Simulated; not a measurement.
# ZrBa2Cl5, r2SCAN: a self-consistent calculation at fixed positions

Program: an electronic-structure code (development build), plane waves with its own PAW datasets. The cell is a crystal's, with a point defect. It was generated, and needn't be a real material.

## Input

Lengths are in Å, energies in eV and positions fractional. Keys for the starting density, mixing and convergence are left out.

```yaml
crystal:
  lattice:
    - [-0.00915, 4.899263, 4.906223]
    - [4.889664, 0.002113, 4.894961]
    - [4.894551, 4.892888, -0.002774]
  atoms:
    - { symbol: Zr, position: [0.997802, 0.940226, 0.020052] }
    - { symbol: Ba, position: [0.241395, 0.245493, 0.26625] }
    - { symbol: Ba, position: [0.77632, 0.747341, 0.741399] }
    - { symbol: Cl, position: [0.774623, 0.222459, 0.215309] }
    - { symbol: Cl, position: [0.204643, 0.749235, 0.261476] }
    - { symbol: Cl, position: [0.776629, 0.272358, 0.702373] }
    - { symbol: Cl, position: [0.279589, 0.218773, 0.756338] }
    - { symbol: Cl, position: [0.732083, 0.780374, 0.199024] }
kpoints:
  mp_grid: { grid: [3, 3, 3], shift: [0.0, 0.5, 0.0] }
magnetization:
  spin_polarized: false
scf:
  occupations: { method: fermi_dirac }
  lower_state_search: "off"
hamiltonian:
  pseudopotentials: { kind: paw }
  xc: r2scan
basis:
  ecutwfc: 500
```

## Result

- Free energy: -21556.4159 eV per cell, -2694.5520 eV per atom (its zero depends on the PAW datasets)
- Energy extrapolated to zero smearing: -21556.3051 eV per cell
- Valence electrons: 67
- k-points at the start of the run: 14
- Spin: not polarised

Electrons near each atom are the smooth valence density's integral over a sphere (radii in Å: Zr 1.40, Ba 1.40, Cl 1.28). The spheres may overlap, only waves up to 11 Å⁻¹ are summed, and the values aren't ionic charges.

| Atom | Electrons |
|---|---|
| Zr 1 | 10.58 |
| Ba 2 | 7.31 |
| Ba 3 | 7.31 |
| Cl 4 | 6.35 |
| Cl 5 | 6.42 |
| Cl 6 | 6.26 |
| Cl 7 | 6.24 |
| Cl 8 | 6.48 |

Long-wave Fourier components of the smooth valence density, as its integral over the cell times exp(-iG·r), in electrons:

| h k l | d, Å | Re | Im |
|---|---|---|---|
| 1 0 0 | 5.666 | 12.8 | 5.77 |
| 0 0 1 | 5.656 | 9.44 | -6.43 |
| 1 1 1 | 5.652 | 9.68 | -2.99 |
| 0 1 0 | 5.649 | 11.2 | -2.16 |
| 1 1 0 | 4.902 | 1.11 | 4.21 |
| 0 1 1 | 4.897 | 12.5 | 2.22 |
| 1 0 1 | 4.895 | 1.60 | -0.49 |
| 1 0 -1 | 3.469 | 10.7 | 3.37 |
| 2 1 1 | 3.467 | 3.51 | -0.48 |
| 1 -1 0 | 3.463 | 10.5 | -3.12 |
| 0 1 -1 | 3.461 | 3.01 | 6.15 |
| 1 1 2 | 3.460 | 11.0 | -1.56 |
| 1 2 1 | 3.459 | 9.97 | 1.50 |
| 2 1 0 | 2.959 | 8.61 | 6.10 |

This state isn't known to be the ground state.
